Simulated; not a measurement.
# O3Mo, PBE with spin-orbit coupling: a self-consistent calculation at fixed positions

Program: an electronic-structure code (development build), plane waves with its own PAW datasets. The cell is a known structure type with other elements put in, at an estimated volume. It was generated, and needn't be a real material.

## Input

Lengths are in Å, energies in eV and positions fractional. Keys for the starting density, mixing and convergence are left out.

```yaml
crystal:
  lattice:
    - [3.651285, 0.0, 0.0]
    - [0.0, 3.651285, 0.0]
    - [0.0, 0.0, 3.651285]
  atoms:
    - { symbol: O, position: [0.5, 0.0, 0.0] }
    - { symbol: O, position: [0.0, 0.5, 0.0] }
    - { symbol: O, position: [0.0, 0.0, 0.5] }
    - { symbol: Mo, position: [0.0, 0.0, 0.0], spin: 2, spin_axis: [0.0, 0.0, 1.0] }
kpoints:
  mp_grid: { grid: [5, 5, 5], shift: [0.5, 0.5, 0.5] }
magnetization:
  noncollinear: true
  spin_orbit: true
scf:
  occupations: { method: fermi_dirac, width: 0.0368 }
hamiltonian:
  pseudopotentials: { kind: paw_fr }
  xc: pbe
basis:
  ecutwfc: 420
```

## Result

- Free energy: -6658.7673 eV per cell, -1664.6918 eV per atom (its zero depends on the PAW datasets)
- Energy extrapolated to zero smearing: -6658.7673 eV per cell
- Valence electrons: 32
- k-points at the start of the run: 18
- Spin: spinor wavefunctions, with every site's spin moment under 0.01 μB

Electrons near each atom are the smooth valence density's integral over a sphere (radii in Å: O 0.95, Mo 1.40). The spheres may overlap, only waves up to 11 Å⁻¹ are summed, and the values aren't ionic charges.

| Atom | Electrons |
|---|---|
| O 1 | 5.88 |
| O 2 | 5.88 |
| O 3 | 5.88 |
| Mo 4 | 14.75 |

Long-wave Fourier components of the smooth valence density, as the integral over the cell of the density times exp(-iG·r), in electrons:

| h k l | d, Å | Re | Im |
|---|---|---|---|
| 0 0 1 | 3.651 | 13.8 | 0.00 |
| 0 1 0 | 3.651 | 13.8 | 0.00 |
| 1 0 0 | 3.651 | 13.8 | 0.00 |
| 0 1 1 | 2.582 | 2.31 | 0.00 |
| 0 1 -1 | 2.582 | 2.31 | 0.00 |
| 1 0 1 | 2.582 | 2.31 | 0.00 |
| 1 0 -1 | 2.582 | 2.31 | 0.00 |
| 1 1 0 | 2.582 | 2.31 | 0.00 |
| 1 -1 0 | 2.582 | 2.31 | 0.00 |
| 1 1 1 | 2.108 | -5.02 | 0.00 |
| 1 1 -1 | 2.108 | -5.02 | 0.00 |
| 1 -1 1 | 2.108 | -5.02 | 0.00 |
| 1 -1 -1 | 2.108 | -5.02 | 0.00 |
| 0 0 2 | 1.826 | 11.7 | 0.00 |

This state isn't known to be the ground state.
